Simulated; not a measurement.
# NiB3As4, r2SCANh: a self-consistent calculation at fixed positions

Program: an electronic-structure code (development build), plane waves with its own PAW datasets. The cell is a known structure type with other elements put in, then strained and with its atoms displaced. It was generated, and needn't be a real material.

## Input

Lengths are in Å, energies in eV and positions fractional. Keys for the starting density, mixing and convergence are left out.

```yaml
crystal:
  lattice:
    - [0.000933, 4.848587, 0.00757]
    - [4.85668, 0.000933, 0.004874]
    - [2.423918, 2.417168, -4.855478]
  atoms:
    - { symbol: Ni, position: [0.008248, 0.005069, 0.005328] }
    - { symbol: B, position: [0.501901, 0.504802, 0.9951] }
    - { symbol: As, position: [0.645808, 0.164096, 0.200121] }
    - { symbol: As, position: [0.882455, 0.857217, 0.762995] }
    - { symbol: As, position: [0.123564, 0.628606, 0.234451] }
    - { symbol: As, position: [0.353085, 0.363964, 0.763501] }
    - { symbol: B, position: [0.253248, 0.76679, 0.502497] }
    - { symbol: B, position: [0.717551, 0.245435, 0.510606] }
kpoints:
  mp_grid: { grid: [3, 3, 2], shift: [0, 0, 0] }
magnetization:
  spin_polarized: false
scf:
  occupations: { method: gaussian, width: 0.0187 }
hamiltonian:
  pseudopotentials: { kind: paw }
  xc: r2scanh
basis:
  ecutwfc: 500
```

## Result

The hybrid ran on the mesh above. Its free energy and density were then corrected to a 4×4×4 mesh, by adding the change that an r2SCAN run showed between the two meshes.

- Free energy: -25767.6142 eV per cell, -3220.9518 eV per atom (its zero depends on the PAW datasets)
- Valence electrons: 87
- k-points at the start of the run: 10
- Spin: not polarised

Electrons near each atom are the smooth valence density's integral over a sphere (radii in Å: Ni 1.38, B 1.15, As 1.40). The spheres may overlap, only waves up to 11 Å⁻¹ are summed, and the values aren't ionic charges.

| Atom | Electrons |
|---|---|
| Ni 1 | 19.28 |
| B 2 | 3.11 |
| As 3 | 14.76 |
| As 4 | 14.59 |
| As 5 | 14.62 |
| As 6 | 14.84 |
| B 7 | 2.77 |
| B 8 | 2.72 |

Long-wave Fourier components of the smooth valence density, as its integral over the cell times exp(-iG·r), in electrons:

| h k l | d, Å | Re | Im |
|---|---|---|---|
| 0 0 1 | 4.862 | 21.1 | 0.28 |
| 0 1 0 | 4.348 | 11.3 | -1.75 |
| 1 0 0 | 4.344 | 16.0 | -1.21 |
| 0 1 1 | 4.341 | 12.9 | -1.36 |
| 1 0 1 | 4.334 | 14.7 | 0.68 |
| 1 1 1 | 3.432 | 12.9 | -2.67 |
| 1 -1 0 | 3.431 | 12.9 | -3.23 |
| 1 1 0 | 2.809 | 18.0 | 36.5 |
| 1 -1 -1 | 2.804 | 15.1 | -37.5 |
| 1 -1 1 | 2.802 | 14.1 | 36.7 |
| 1 1 2 | 2.799 | 20.3 | -39.9 |
| 1 0 -1 | 2.698 | 9.39 | 1.29 |
| 0 1 -1 | 2.698 | 13.6 | -3.30 |
| 0 1 2 | 2.693 | 11.1 | -3.31 |

This state isn't known to be the ground state.
